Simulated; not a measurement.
# Ge2Mo2O8, PBE: a self-consistent calculation at fixed positions

Program: an electronic-structure code (development build), plane waves with its own PAW datasets. The cell is a slab in vacuum. It was generated, and needn't be a real material.

## Input

Lengths are in Å, energies in eV and positions fractional. Keys for the starting density, mixing and convergence are left out.

```yaml
crystal:
  lattice:
    - [5.175343, 0.0, 0.0]
    - [0.044855, -5.209967, 0.0]
    - [0.0, 0.0, 15.821633]
  atoms:
    - { symbol: Ge, position: [0.680228, 0.081945, 0.338019] }
    - { symbol: Ge, position: [0.666001, 0.582472, 0.153187] }
    - { symbol: Mo, position: [0.174584, 0.577736, 0.336683] }
    - { symbol: Mo, position: [0.166273, 0.080052, 0.154183] }
    - { symbol: O, position: [0.802864, 0.317846, 0.026924] }
    - { symbol: O, position: [0.942744, 0.221908, 0.213555] }
    - { symbol: O, position: [0.526366, 0.848406, 0.027791] }
    - { symbol: O, position: [0.396815, 0.946714, 0.212795] }
    - { symbol: O, position: [0.022701, 0.855675, 0.096589] }
    - { symbol: O, position: [0.411419, 0.444947, 0.279318] }
    - { symbol: O, position: [0.307984, 0.314753, 0.098129] }
    - { symbol: O, position: [0.937217, 0.713982, 0.279506] }
kpoints:
  mp_grid: { grid: [4, 4, 1], shift: [0.0, 0.0, 0.0] }
magnetization:
  spin_polarized: false
scf:
  occupations: { method: fermi_dirac }
  lower_state_search: "off"
hamiltonian:
  pseudopotentials: { kind: paw }
  xc: pbe
basis:
  ecutwfc: 420
```

## Result

- Free energy: -23022.8718 eV per cell, -1918.5727 eV per atom (its zero depends on the PAW datasets)
- Energy extrapolated to zero smearing: -23022.6222 eV per cell
- Valence electrons: 104
- k-points at the start of the run: 10
- Spin: not polarised

Electrons near each atom are the smooth valence density's integral over a sphere (radii in Å: Ge 1.40, Mo 1.40, O 0.95). The spheres may overlap, only waves up to 11 Å⁻¹ are summed, and the values aren't ionic charges.

| Atom | Electrons |
|---|---|
| Ge 1 | 12.21 |
| Ge 2 | 12.18 |
| Mo 3 | 13.88 |
| Mo 4 | 15.89 |
| O 5 | 5.12 |
| O 6 | 5.86 |
| O 7 | 5.13 |
| O 8 | 5.86 |
| O 9 | 5.78 |
| O 10 | 5.78 |
| O 11 | 5.75 |
| O 12 | 5.77 |

Long-wave Fourier components of the smooth valence density, as its integral over the cell times exp(-iG·r), in electrons:

| h k l | d, Å | Re | Im |
|---|---|---|---|
| 0 0 1 | 15.822 | 23.6 | -77.7 |
| 0 0 2 | 7.911 | -26.9 | -16.8 |
| 0 0 3 | 5.274 | 6.18 | -5.29 |
| 0 1 0 | 5.210 | 1.90 | -1.51 |
| 1 0 0 | 5.175 | 0.58 | -0.35 |
| 0 1 1 | 4.949 | 2.71 | -2.23 |
| 0 1 -1 | 4.949 | 4.18 | -1.10 |
| 1 0 1 | 4.919 | -3.82 | -1.25 |
| 1 0 -1 | 4.919 | 2.19 | 2.83 |
| 0 1 2 | 4.351 | -0.39 | -4.92 |
| 0 1 -2 | 4.351 | 3.67 | 3.84 |
| 1 0 2 | 4.331 | -6.80 | 3.10 |
| 1 0 -2 | 4.331 | 1.06 | 6.40 |
| 0 0 4 | 3.955 | -13.7 | -14.6 |

This state isn't known to be the ground state.
